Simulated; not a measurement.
# Tl4Zr2S6, r2SCAN: a self-consistent calculation at fixed positions

Program: an electronic-structure code (development build), plane waves with its own PAW datasets. The cell is a known structure type with other elements put in, at an estimated volume, with no exact symmetry. It was generated, and needn't be a real material.

## Input

Lengths are in Å, energies in eV and positions fractional. Keys for the starting density, mixing and convergence are left out.

```yaml
crystal:
  lattice:
    - [7.7978876, 0.03020137, 0.07068739]
    - [0.01436508, 3.70078943, -0.02627122]
    - [-1.22605948, -0.0761896, 10.11945923]
  atoms:
    - { symbol: Tl, position: [0.058835, 0.297635, 0.655561] }
    - { symbol: Tl, position: [0.934273, 0.732789, 0.333918] }
    - { symbol: Tl, position: [0.756122, 0.173327, 0.003527] }
    - { symbol: Tl, position: [0.259255, 0.744986, 0.972892] }
    - { symbol: Zr, position: [0.398173, 0.2705, 0.361115] }
    - { symbol: Zr, position: [0.588305, 0.768672, 0.658583] }
    - { symbol: S, position: [0.102148, 0.239215, 0.181677] }
    - { symbol: S, position: [0.849058, 0.657402, 0.816176] }
    - { symbol: S, position: [0.450335, 0.241138, 0.779479] }
    - { symbol: S, position: [0.522405, 0.7767, 0.212605] }
    - { symbol: S, position: [0.676473, 0.290772, 0.508736] }
    - { symbol: S, position: [0.298831, 0.717792, 0.47863] }
kpoints:
  mp_grid: { grid: [3, 5, 2], shift: [0.0, 0.0, 0.5] }
magnetization:
  spin_polarized: false
scf:
  occupations: { method: gaussian, width: 0.0645 }
  lower_state_search: "off"
hamiltonian:
  pseudopotentials: { kind: paw }
  xc: r2scan
basis:
  ecutwfc: 500
```

## Result

- Free energy: -59671.5625 eV per cell, -4972.6302 eV per atom (its zero depends on the PAW datasets)
- Energy extrapolated to zero smearing: -59671.5625 eV per cell
- Valence electrons: 112
- k-points at the start of the run: 15
- Spin: not polarised

Electrons near each atom are the smooth valence density's integral over a sphere (radii in Å: Tl 1.40, Zr 1.40, S 1.32). The spheres may overlap, only waves up to 11 Å⁻¹ are summed, and the values aren't ionic charges.

| Atom | Electrons |
|---|---|
| Tl 1 | 11.20 |
| Tl 2 | 11.22 |
| Tl 3 | 11.22 |
| Tl 4 | 11.16 |
| Zr 5 | 10.13 |
| Zr 6 | 10.04 |
| S 7 | 5.28 |
| S 8 | 5.39 |
| S 9 | 5.43 |
| S 10 | 5.32 |
| S 11 | 5.53 |
| S 12 | 5.66 |

Long-wave Fourier components of the smooth valence density, as the integral over the cell of the density times exp(-iG·r), in electrons:

| h k l | d, Å | Re | Im |
|---|---|---|---|
| 0 0 1 | 10.129 | -6.06 | 1.72 |
| 1 0 0 | 7.750 | -3.10 | -0.27 |
| 1 0 -1 | 6.514 | 8.14 | 3.76 |
| 1 0 1 | 5.849 | -1.63 | -0.42 |
| 0 0 2 | 5.065 | 0.01 | 3.17 |
| 1 0 -2 | 4.473 | -6.78 | 0.32 |
| 1 0 2 | 4.039 | 0.38 | -2.26 |
| 2 0 0 | 3.875 | 1.71 | 2.89 |
| 2 0 -1 | 3.761 | -31.6 | 3.72 |
| 0 1 0 | 3.700 | -2.38 | 0.70 |
| 2 0 1 | 3.492 | -7.59 | -0.58 |
| 0 1 -1 | 3.492 | 4.01 | 3.76 |
| 0 1 1 | 3.460 | 8.72 | -0.56 |
| 0 0 3 | 3.377 | 26.2 | 1.27 |

This state isn't known to be the ground state.
